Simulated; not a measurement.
# LaF6, a composed functional: a self-consistent calculation at fixed positions

Program: an electronic-structure code (development build), plane waves with its own PAW datasets. The system is an isolated atom, molecule or cluster in a periodic box.

## Input

Lengths are in Å, energies in eV and positions fractional. Keys for the starting density, mixing and convergence are left out.

```yaml
crystal:
  lattice:
    - [15.405209, 0.0, 0.0]
    - [0.0, 15.396572, 0.0]
    - [0.0, 0.0, 15.534028]
  atoms:
    - { symbol: La, position: [0.500466321, 0.500952309, 0.500350942] }
    - { symbol: F, position: [0.458709409, 0.342002237, 0.51251168] }
    - { symbol: F, position: [0.341810472, 0.539050057, 0.488331667] }
    - { symbol: F, position: [0.540648893, 0.657997763, 0.487708415] }
    - { symbol: F, position: [0.658189528, 0.460814007, 0.511261661] }
    - { symbol: F, position: [0.508122687, 0.4852374, 0.338975961] }
    - { symbol: F, position: [0.491732319, 0.514140421, 0.661024039] }
kpoints:
  mp_grid: { grid: [1, 1, 1], shift: [0, 0, 0] }
magnetization:
  spin_polarized: true
scf:
  occupations: { method: fermi_dirac, width: 0.0435 }
hamiltonian:
  pseudopotentials: { kind: paw }
  xc: { exchange: pbe, correlation: pbe, exx: { coeff: 0.177 } }
basis:
  ecutwfc: 420
```

## Result

- Free energy: -11095.5341 eV per cell, -1585.0763 eV per atom (its zero depends on the PAW datasets)
- Energy extrapolated to zero smearing: -11095.5341 eV per cell
- Valence electrons: 53
- k-points at the start of the run: 1
- Spin: collinear
- Total spin moment of the cell: about 3.0 μB

Electrons near each atom are the smooth valence density's integral over a sphere (radii in Å: La 1.40, F 0.96). The spheres may overlap, only waves up to 11 Å⁻¹ are summed, and the values aren't ionic charges. The spin moments are the program's own, from other spheres that don't overlap.

| Atom | Electrons | Spin moment, μB |
|---|---|---|
| La 1 | 7.91 | -0.03 |
| F 2 | 6.46 | 0.53 |
| F 3 | 6.47 | 0.51 |
| F 4 | 6.48 | 0.49 |
| F 5 | 6.48 | 0.50 |
| F 6 | 6.47 | 0.51 |
| F 7 | 6.48 | 0.50 |

Long-wave Fourier components of the smooth valence density, as its integral over the cell times exp(-iG·r), in electrons:

| h k l | d, Å | Re | Im |
|---|---|---|---|
| 0 0 1 | 15.534 | -45.4 | 0.02 |
| 1 0 0 | 15.405 | -45.2 | 0.00 |
| 0 1 0 | 15.397 | -45.2 | 0.04 |
| 1 0 1 | 10.938 | 37.8 | -0.03 |
| 1 0 -1 | 10.938 | 37.7 | 0.03 |
| 0 1 1 | 10.935 | 37.8 | -0.06 |
| 0 1 -1 | 10.935 | 37.7 | -0.04 |
| 1 1 0 | 10.890 | 37.8 | -0.05 |
| 1 -1 0 | 10.890 | 38.0 | 0.03 |
| 1 1 1 | 8.917 | -30.5 | 0.11 |
| 1 1 -1 | 8.917 | -30.7 | 0.03 |
| 1 -1 1 | 8.917 | -30.8 | -0.04 |
| 1 -1 -1 | 8.917 | -30.8 | -0.04 |
| 0 0 2 | 7.767 | 29.6 | -0.02 |

This state isn't known to be the ground state.
